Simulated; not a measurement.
# CdNi3N, revPBE: a self-consistent calculation at fixed positions

Program: an electronic-structure code (development build), plane waves with its own PAW datasets. The cell is strained, with displaced atoms. It was generated, and needn't be a real material.

## Input

Lengths are in Å, energies in eV and positions fractional. Keys for the starting density, mixing and convergence are left out.

```yaml
crystal:
  lattice:
    - [3.855173, -0.006471, 0.051741]
    - [-0.006471, 3.855107, 0.018036]
    - [0.051741, 0.018036, 3.855131]
  atoms:
    - { symbol: Cd, position: [0.017021, 0.980383, 0.958451] }
    - { symbol: Ni, position: [0.025229, 0.462199, 0.505895] }
    - { symbol: Ni, position: [0.512452, 0.023788, 0.45583] }
    - { symbol: Ni, position: [0.484252, 0.506489, 0.006328] }
    - { symbol: "N", position: [0.529683, 0.461348, 0.479381] }
kpoints:
  mp_grid: { grid: [5, 5, 5], shift: [0.0, 0.0, 0.5] }
magnetization:
  spin_polarized: false
scf:
  occupations: { method: fermi_dirac }
  lower_state_search: "off"
hamiltonian:
  pseudopotentials: { kind: paw }
  xc: revpbe
basis:
  ecutwfc: 420
```

## Result

- Free energy: -26174.8896 eV per cell, -5234.9779 eV per atom (its zero depends on the PAW datasets)
- Energy extrapolated to zero smearing: -26174.8384 eV per cell
- Valence electrons: 79
- k-points at the start of the run: 63
- Spin: not polarised

Electrons near each atom are the smooth valence density's integral over a sphere (radii in Å: Cd 1.40, Ni 1.38, N 1.02). The spheres may overlap, only waves up to 11 Å⁻¹ are summed, and the values aren't ionic charges.

| Atom | Electrons |
|---|---|
| Cd 1 | 19.00 |
| Ni 2 | 18.13 |
| Ni 3 | 18.38 |
| Ni 4 | 18.13 |
| N 5 | 5.17 |

Long-wave Fourier components of the smooth valence density, as its integral over the cell times exp(-iG·r), in electrons:

| h k l | d, Å | Re | Im |
|---|---|---|---|
| 0 1 0 | 3.855 | -3.14 | -4.21 |
| 1 0 0 | 3.854 | -3.48 | -3.64 |
| 0 0 1 | 3.854 | -3.30 | -0.67 |
| 1 0 1 | 2.763 | 2.51 | 6.13 |
| 0 1 1 | 2.739 | 1.37 | 7.85 |
| 1 -1 0 | 2.730 | 2.89 | 1.74 |
| 1 1 0 | 2.721 | 2.92 | 3.04 |
| 0 1 -1 | 2.713 | 3.10 | 7.55 |
| 1 0 -1 | 2.689 | 0.93 | -10.1 |
| 1 1 1 | 2.250 | 42.1 | 3.66 |
| 1 -1 1 | 2.241 | 40.6 | 1.32 |
| 1 -1 -1 | 2.215 | 40.0 | -7.85 |
| 1 1 -1 | 2.196 | 39.8 | -5.36 |
| 0 2 0 | 1.927 | 39.1 | 3.81 |

This state isn't known to be the ground state.
